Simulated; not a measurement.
# O4Li2F2S2, a composed functional: a self-consistent calculation at fixed positions

Program: an electronic-structure code (development build), plane waves with its own PAW datasets. The cell is a known structure type with other elements put in, then strained and with its atoms displaced. It was generated, and needn't be a real material.

## Input

Lengths are in Å, energies in eV and positions fractional. Keys for the starting density, mixing and convergence are left out.

```yaml
crystal:
  lattice:
    - [5.958895, -0.039673, 0.004239]
    - [-0.032271, 4.992731, 0.045398]
    - [-1.211425, 0.043651, 3.730825]
  atoms:
    - { symbol: O, position: [0.689737, 0.037843, 0.334162] }
    - { symbol: O, position: [0.328683, 0.548852, 0.707908] }
    - { symbol: O, position: [0.322219, 0.976444, 0.673235] }
    - { symbol: O, position: [0.68909, 0.484246, 0.347484] }
    - { symbol: Li, position: [0.280605, 0.273284, 0.158026] }
    - { symbol: Li, position: [0.744219, 0.760695, 0.88079] }
    - { symbol: F, position: [0.888391, 0.300499, 0.801899] }
    - { symbol: F, position: [0.114759, 0.760332, 0.215325] }
    - { symbol: S, position: [0.83582, 0.248463, 0.43873] }
    - { symbol: S, position: [0.172885, 0.75652, 0.625861] }
kpoints:
  mp_grid: { grid: [3, 4, 5], shift: [0.5, 0.0, 0.5] }
magnetization:
  spin_polarized: false
scf:
  occupations: { method: fermi_dirac }
  lower_state_search: "off"
hamiltonian:
  pseudopotentials: { kind: paw }
  xc: { exchange: r2scan, correlation: pbesol }
basis:
  ecutwfc: 500
```

## Result

- Free energy: -6126.7424 eV per cell, -612.6742 eV per atom (its zero depends on the PAW datasets)
- Energy extrapolated to zero smearing: -6126.7424 eV per cell
- Valence electrons: 56
- k-points at the start of the run: 31
- Spin: not polarised

Electrons near each atom are the smooth valence density's integral over a sphere (radii in Å: O 0.95, Li 1.40, F 0.96, S 1.32). The spheres may overlap, only waves up to 11 Å⁻¹ are summed, and the values aren't ionic charges.

| Atom | Electrons |
|---|---|
| O 1 | 6.19 |
| O 2 | 6.16 |
| O 3 | 6.15 |
| O 4 | 6.07 |
| Li 5 | 2.38 |
| Li 6 | 2.44 |
| F 7 | 7.10 |
| F 8 | 6.96 |
| S 9 | 10.65 |
| S 10 | 9.90 |

Long-wave Fourier components of the smooth valence density, as its integral over the cell times exp(-iG·r), in electrons:

| h k l | d, Å | Re | Im |
|---|---|---|---|
| 1 0 0 | 5.669 | 4.39 | 0.25 |
| 0 1 0 | 4.992 | -1.54 | 0.99 |
| 1 -1 0 | 3.759 | -13.4 | -1.43 |
| 1 1 0 | 3.734 | 11.7 | -1.67 |
| 0 0 1 | 3.731 | -8.75 | 1.36 |
| 1 0 -1 | 3.680 | -5.82 | -1.08 |
| 0 1 1 | 3.016 | 0.22 | -1.28 |
| 1 -1 -1 | 2.995 | 11.7 | 3.20 |
| 0 1 -1 | 2.962 | -2.70 | 2.46 |
| 1 1 -1 | 2.931 | -13.8 | 1.47 |
| 2 0 0 | 2.834 | -15.0 | 1.67 |
| 1 0 1 | 2.752 | 9.92 | -1.72 |
| 2 0 -1 | 2.691 | 23.1 | 0.48 |
| 0 2 0 | 2.496 | -0.94 | 2.12 |

This state isn't known to be the ground state.
